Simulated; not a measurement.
# Cs2Zr2Ag2S6, r2SCAN: a self-consistent calculation at fixed positions

Program: an electronic-structure code (development build), plane waves with its own PAW datasets. The cell is a known structure type with other elements put in, at an estimated volume. It was generated, and needn't be a real material.

## Input

Lengths are in Å, energies in eV and positions fractional. Keys for the starting density, mixing and convergence are left out.

```yaml
crystal:
  lattice:
    - [4.012976, 0.0, 0.0]
    - [2.006488, -7.426287, 0.0]
    - [0.0, 0.0, -10.286544]
  atoms:
    - { symbol: Cs, position: [0.74083, 0.51834, 0.75] }
    - { symbol: Cs, position: [0.25917, 0.48166, 0.25] }
    - { symbol: Zr, position: [0.0, 0.0, 0.0] }
    - { symbol: Zr, position: [0.0, 0.0, 0.5] }
    - { symbol: Ag, position: [0.45546, 0.08908, 0.75] }
    - { symbol: Ag, position: [0.54454, 0.91092, 0.25] }
    - { symbol: S, position: [0.05573, 0.88854, 0.75] }
    - { symbol: S, position: [0.94427, 0.11146, 0.25] }
    - { symbol: S, position: [0.38196, 0.23608, 0.96189] }
    - { symbol: S, position: [0.61804, 0.76392, 0.46189] }
    - { symbol: S, position: [0.61804, 0.76392, 0.03811] }
    - { symbol: S, position: [0.38196, 0.23608, 0.53811] }
kpoints:
  mp_grid: { grid: [5, 3, 2], shift: [0.0, 0.0, 0.5] }
magnetization:
  spin_polarized: false
scf:
  occupations: { method: fermi_dirac }
  lower_state_search: "off"
hamiltonian:
  pseudopotentials: { kind: paw }
  xc: r2scan
basis:
  ecutwfc: 500
```

## Result

- Free energy: -40420.7791 eV per cell, -3368.3983 eV per atom (its zero depends on the PAW datasets)
- Energy extrapolated to zero smearing: -40420.7784 eV per cell
- Valence electrons: 116
- k-points at the start of the run: 8
- Spin: not polarised

Electrons near each atom are the smooth valence density's integral over a sphere (radii in Å: Cs 1.40, Zr 1.40, Ag 1.40, S 1.32). The spheres may overlap, only waves up to 11 Å⁻¹ are summed, and the values aren't ionic charges.

| Atom | Electrons |
|---|---|
| Cs 1 | 6.70 |
| Cs 2 | 6.70 |
| Zr 3 | 9.70 |
| Zr 4 | 9.70 |
| Ag 5 | 18.27 |
| Ag 6 | 18.27 |
| S 7 | 5.44 |
| S 8 | 5.44 |
| S 9 | 5.38 |
| S 10 | 5.38 |
| S 11 | 5.38 |
| S 12 | 5.38 |

Long-wave Fourier components of the smooth valence density, as its integral over the cell times exp(-iG·r), in electrons:

| h k l | d, Å | Re | Im |
|---|---|---|---|
| 0 1 0 | 7.426 | 45.9 | 0.00 |
| 0 1 1 | 6.021 | 14.8 | 0.00 |
| 0 1 -1 | 6.021 | -14.8 | 0.00 |
| 0 0 2 | 5.143 | -19.4 | 0.00 |
| 0 1 2 | 4.228 | -5.20 | 0.00 |
| 0 1 -2 | 4.228 | -5.20 | 0.00 |
| 1 0 0 | 3.874 | -18.1 | 0.00 |
| 1 1 0 | 3.874 | -18.1 | 0.00 |
| 0 2 0 | 3.713 | 22.1 | 0.00 |
| 1 0 1 | 3.626 | 4.24 | 0.00 |
| 1 0 -1 | 3.626 | -4.24 | 0.00 |
| 1 1 1 | 3.626 | -4.24 | 0.00 |
| 1 1 -1 | 3.626 | 4.24 | 0.00 |
| 0 2 1 | 3.493 | 20.7 | 0.00 |

This state isn't known to be the ground state.
